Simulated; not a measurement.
# NaZnN2F11, PBE: a self-consistent calculation at fixed positions

Program: an electronic-structure code (development build), plane waves with its own PAW datasets. The cell is a known structure type with other elements put in, then strained and with its atoms displaced. It was generated, and needn't be a real material.

## Input

Lengths are in Å, energies in eV and positions fractional. Keys for the starting density, mixing and convergence are left out.

```yaml
crystal:
  lattice:
    - [4.397351, 3.274236, -0.006596]
    - [4.433177, -3.32253, -0.049793]
    - [3.37634, -0.062935, -6.884215]
  atoms:
    - { symbol: Na, position: [0.985603, 0.986253, 0.022542] }
    - { symbol: Zn, position: [0.032646, 0.999932, 0.479303] }
    - { symbol: "N", position: [0.534903, 0.543896, 0.775419] }
    - { symbol: "N", position: [0.502769, 0.45294, 0.238333] }
    - { symbol: F, position: [0.465734, 0.51939, 0.493317] }
    - { symbol: F, position: [0.298474, 0.651472, 0.011011] }
    - { symbol: F, position: [0.628642, 0.403541, 0.982161] }
    - { symbol: F, position: [0.256776, 0.268875, 0.339536] }
    - { symbol: F, position: [0.737974, 0.72372, 0.685315] }
    - { symbol: F, position: [0.232703, 0.277761, 0.888387] }
    - { symbol: F, position: [0.776682, 0.726225, 0.084643] }
    - { symbol: F, position: [0.224677, 0.832734, 0.701513] }
    - { symbol: F, position: [0.179558, 0.756572, 0.304552] }
    - { symbol: F, position: [0.731063, 0.220051, 0.317367] }
    - { symbol: F, position: [0.846403, 0.216988, 0.672213] }
kpoints:
  mp_grid: { grid: [4, 4, 3], shift: [0.0, 0.5, 0.0] }
magnetization:
  spin_polarized: false
scf:
  occupations: { method: fermi_dirac }
  lower_state_search: "off"
hamiltonian:
  pseudopotentials: { kind: paw }
  xc: pbe
basis:
  ecutwfc: 420
```

## Result

- Free energy: -14439.6425 eV per cell, -962.6428 eV per atom (its zero depends on the PAW datasets)
- Energy extrapolated to zero smearing: -14439.3957 eV per cell
- Valence electrons: 108
- k-points at the start of the run: 24
- Spin: not polarised

Electrons near each atom are the smooth valence density's integral over a sphere (radii in Å: Na 1.40, Zn 1.40, N 1.02, F 0.96). The spheres may overlap, only waves up to 11 Å⁻¹ are summed, and the values aren't ionic charges.

| Atom | Electrons |
|---|---|
| Na 1 | 8.68 |
| Zn 2 | 11.17 |
| N 3 | 4.21 |
| N 4 | 4.09 |
| F 5 | 6.41 |
| F 6 | 6.49 |
| F 7 | 6.54 |
| F 8 | 6.60 |
| F 9 | 6.61 |
| F 10 | 6.45 |
| F 11 | 6.51 |
| F 12 | 6.53 |
| F 13 | 6.56 |
| F 14 | 6.59 |
| F 15 | 6.54 |

Long-wave Fourier components of the smooth valence density, as its integral over the cell times exp(-iG·r), in electrons:

| h k l | d, Å | Re | Im |
|---|---|---|---|
| 0 0 1 | 6.862 | -0.32 | -1.23 |
| 0 1 0 | 5.074 | -2.99 | 2.38 |
| 1 0 0 | 5.054 | 4.98 | -4.07 |
| 0 1 1 | 4.819 | -12.9 | 4.78 |
| 1 0 1 | 4.740 | -7.76 | 2.63 |
| 1 1 1 | 4.369 | 4.13 | 0.05 |
| 1 1 0 | 3.952 | 38.8 | -0.36 |
| 1 0 -1 | 3.621 | 0.40 | 3.01 |
| 0 1 -1 | 3.602 | -3.92 | 4.51 |
| 1 1 2 | 3.467 | 7.01 | 1.72 |
| 0 0 2 | 3.431 | 7.18 | 3.28 |
| 0 1 2 | 3.338 | 23.3 | -1.50 |
| 1 -1 0 | 3.298 | 27.2 | -3.64 |
| 1 0 2 | 3.291 | 25.0 | -5.25 |

This state isn't known to be the ground state.
